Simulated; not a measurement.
# Ba6N4Ge4, PBE: a self-consistent calculation at fixed positions

Program: an electronic-structure code (development build), plane waves with its own PAW datasets. The cell is strained, with displaced atoms. It was generated, and needn't be a real material.

## Input

Lengths are in Å, energies in eV and positions fractional. Keys for the starting density, mixing and convergence are left out.

```yaml
crystal:
  lattice:
    - [9.605941, 7.6e-05, 0.001934]
    - [3.2e-05, 4.041268, -6.6e-05]
    - [-4.041782, -0.000184, 9.278839]
  atoms:
    - { symbol: Ba, position: [0.020358, 0.241027, 0.158214] }
    - { symbol: Ba, position: [0.953694, 0.750055, 0.808999] }
    - { symbol: "N", position: [0.070427, 0.26511, 0.691273] }
    - { symbol: "N", position: [0.93526, 0.742987, 0.329313] }
    - { symbol: "N", position: [0.168122, 0.211754, 0.998167] }
    - { symbol: "N", position: [0.830439, 0.751633, 0.011421] }
    - { symbol: Ge, position: [0.262847, 0.280331, 0.852097] }
    - { symbol: Ge, position: [0.75947, 0.786992, 0.153564] }
    - { symbol: Ge, position: [0.427825, 0.258782, 0.447777] }
    - { symbol: Ge, position: [0.564292, 0.713797, 0.551402] }
    - { symbol: Ba, position: [0.623869, 0.246155, 0.864665] }
    - { symbol: Ba, position: [0.383941, 0.734741, 0.172212] }
    - { symbol: Ba, position: [0.814935, 0.24547, 0.440377] }
    - { symbol: Ba, position: [0.19395, 0.770884, 0.561175] }
kpoints:
  mp_grid: { grid: [2, 5, 2], shift: [0.0, 0.0, 0.0] }
magnetization:
  spin_polarized: false
scf:
  occupations: { method: fermi_dirac }
  lower_state_search: "off"
hamiltonian:
  pseudopotentials: { kind: paw }
  xc: pbe
basis:
  ecutwfc: 420
```

## Result

- Free energy: -54420.5905 eV per cell, -3887.1850 eV per atom (its zero depends on the PAW datasets)
- Energy extrapolated to zero smearing: -54420.5408 eV per cell
- Valence electrons: 136
- k-points at the start of the run: 12
- Spin: not polarised

Electrons near each atom are the smooth valence density's integral over a sphere (radii in Å: Ba 1.40, N 1.02, Ge 1.40). The spheres may overlap, only waves up to 11 Å⁻¹ are summed, and the values aren't ionic charges.

| Atom | Electrons |
|---|---|
| Ba 1 | 7.48 |
| Ba 2 | 7.42 |
| N 3 | 4.74 |
| N 4 | 4.75 |
| N 5 | 4.66 |
| N 6 | 4.85 |
| Ge 7 | 13.17 |
| Ge 8 | 13.55 |
| Ge 9 | 13.06 |
| Ge 10 | 13.05 |
| Ba 11 | 7.38 |
| Ba 12 | 7.40 |
| Ba 13 | 7.43 |
| Ba 14 | 7.39 |

Long-wave Fourier components of the smooth valence density, as its integral over the cell times exp(-iG·r), in electrons:

| h k l | d, Å | Re | Im |
|---|---|---|---|
| 0 0 1 | 9.280 | -2.54 | -0.65 |
| 1 0 0 | 8.807 | -0.16 | 0.76 |
| 1 0 -1 | 8.238 | 3.34 | 1.79 |
| 1 0 1 | 5.402 | 32.6 | 1.12 |
| 1 0 -2 | 5.012 | -26.9 | 3.09 |
| 2 0 -1 | 4.787 | -42.2 | -0.16 |
| 0 0 2 | 4.640 | 12.3 | -0.02 |
| 2 0 0 | 4.404 | -3.47 | 5.82 |
| 2 0 -2 | 4.119 | 13.2 | -1.85 |
| 0 1 0 | 4.041 | -1.45 | -0.30 |
| 0 1 -1 | 3.705 | -9.71 | 1.80 |
| 0 1 1 | 3.705 | 17.0 | -6.26 |
| 1 1 0 | 3.673 | -23.2 | 3.95 |
| 1 -1 0 | 3.673 | 30.8 | 1.97 |

This state isn't known to be the ground state.
